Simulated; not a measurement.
# Lu2Sr2Cu2S6, PBE: a self-consistent calculation at fixed positions

Program: an electronic-structure code (development build), plane waves with its own PAW datasets. The cell is strained, with displaced atoms. It was generated, and needn't be a real material.

## Input

Lengths are in Å, energies in eV and positions fractional. Keys for the starting density, mixing and convergence are left out.

```yaml
crystal:
  lattice:
    - [3.885306, 0.001794, -0.020171]
    - [1.939683, -6.545152, 0.00549]
    - [0.051681, 0.024104, -10.218969]
  atoms:
    - { symbol: Lu, position: [0.001737, 0.033637, 0.038671] }
    - { symbol: Lu, position: [0.999872, 0.01416, 0.496219] }
    - { symbol: Sr, position: [0.761964, 0.495834, 0.734306] }
    - { symbol: Sr, position: [0.303612, 0.451771, 0.225951] }
    - { symbol: Cu, position: [0.514143, 0.069109, 0.753178] }
    - { symbol: Cu, position: [0.513297, 0.918711, 0.272073] }
    - { symbol: S, position: [0.3088, 0.30132, 0.933714] }
    - { symbol: S, position: [0.496794, 0.774942, 0.429189] }
    - { symbol: S, position: [0.586611, 0.744576, 0.075302] }
    - { symbol: S, position: [0.353608, 0.283529, 0.550276] }
    - { symbol: S, position: [0.126061, 0.822166, 0.770147] }
    - { symbol: S, position: [0.904473, 0.195677, 0.246749] }
kpoints:
  mp_grid: { grid: [5, 3, 2], shift: [0.5, 0.5, 0.0] }
magnetization:
  spin_polarized: false
scf:
  occupations: { method: methfessel_paxton, width: 0.0228 }
  lower_state_search: "off"
hamiltonian:
  pseudopotentials: { kind: paw }
  xc: pbe
basis:
  ecutwfc: 420
```

## Result

- Free energy: -55232.2407 eV per cell, -4602.6867 eV per atom (its zero depends on the PAW datasets)
- Energy extrapolated to zero smearing: -55232.2407 eV per cell
- Valence electrons: 144
- k-points at the start of the run: 16
- Spin: not polarised

Electrons near each atom are the smooth valence density's integral over a sphere (radii in Å: Lu 1.40, Sr 1.40, Cu 1.40, S 1.32). The spheres may overlap, only waves up to 11 Å⁻¹ are summed, and the values aren't ionic charges.

| Atom | Electrons |
|---|---|
| Lu 1 | 22.95 |
| Lu 2 | 23.07 |
| Sr 3 | 8.04 |
| Sr 4 | 8.18 |
| Cu 5 | 18.42 |
| Cu 6 | 19.16 |
| S 7 | 5.37 |
| S 8 | 5.97 |
| S 9 | 5.40 |
| S 10 | 5.41 |
| S 11 | 5.33 |
| S 12 | 5.65 |

Long-wave Fourier components of the smooth valence density, as its integral over the cell times exp(-iG·r), in electrons:

| h k l | d, Å | Re | Im |
|---|---|---|---|
| 0 0 1 | 10.219 | -1.85 | -7.03 |
| 0 1 0 | 6.546 | 62.3 | -8.03 |
| 0 1 -1 | 5.524 | -15.4 | 2.55 |
| 0 1 1 | 5.500 | 7.13 | -9.31 |
| 0 0 2 | 5.109 | -3.91 | -5.67 |
| 0 1 -2 | 4.037 | 20.8 | -4.78 |
| 0 1 2 | 4.018 | 11.2 | -5.04 |
| 1 0 0 | 3.725 | 0.53 | -2.28 |
| 1 1 0 | 3.724 | 8.50 | -7.27 |
| 1 0 1 | 3.513 | -0.80 | -2.29 |
| 1 1 1 | 3.508 | -11.9 | -5.01 |
| 1 1 -1 | 3.489 | 11.8 | 5.23 |
| 1 0 -1 | 3.488 | 6.17 | 1.03 |
| 0 0 3 | 3.406 | -2.77 | -15.6 |

This state isn't known to be the ground state.
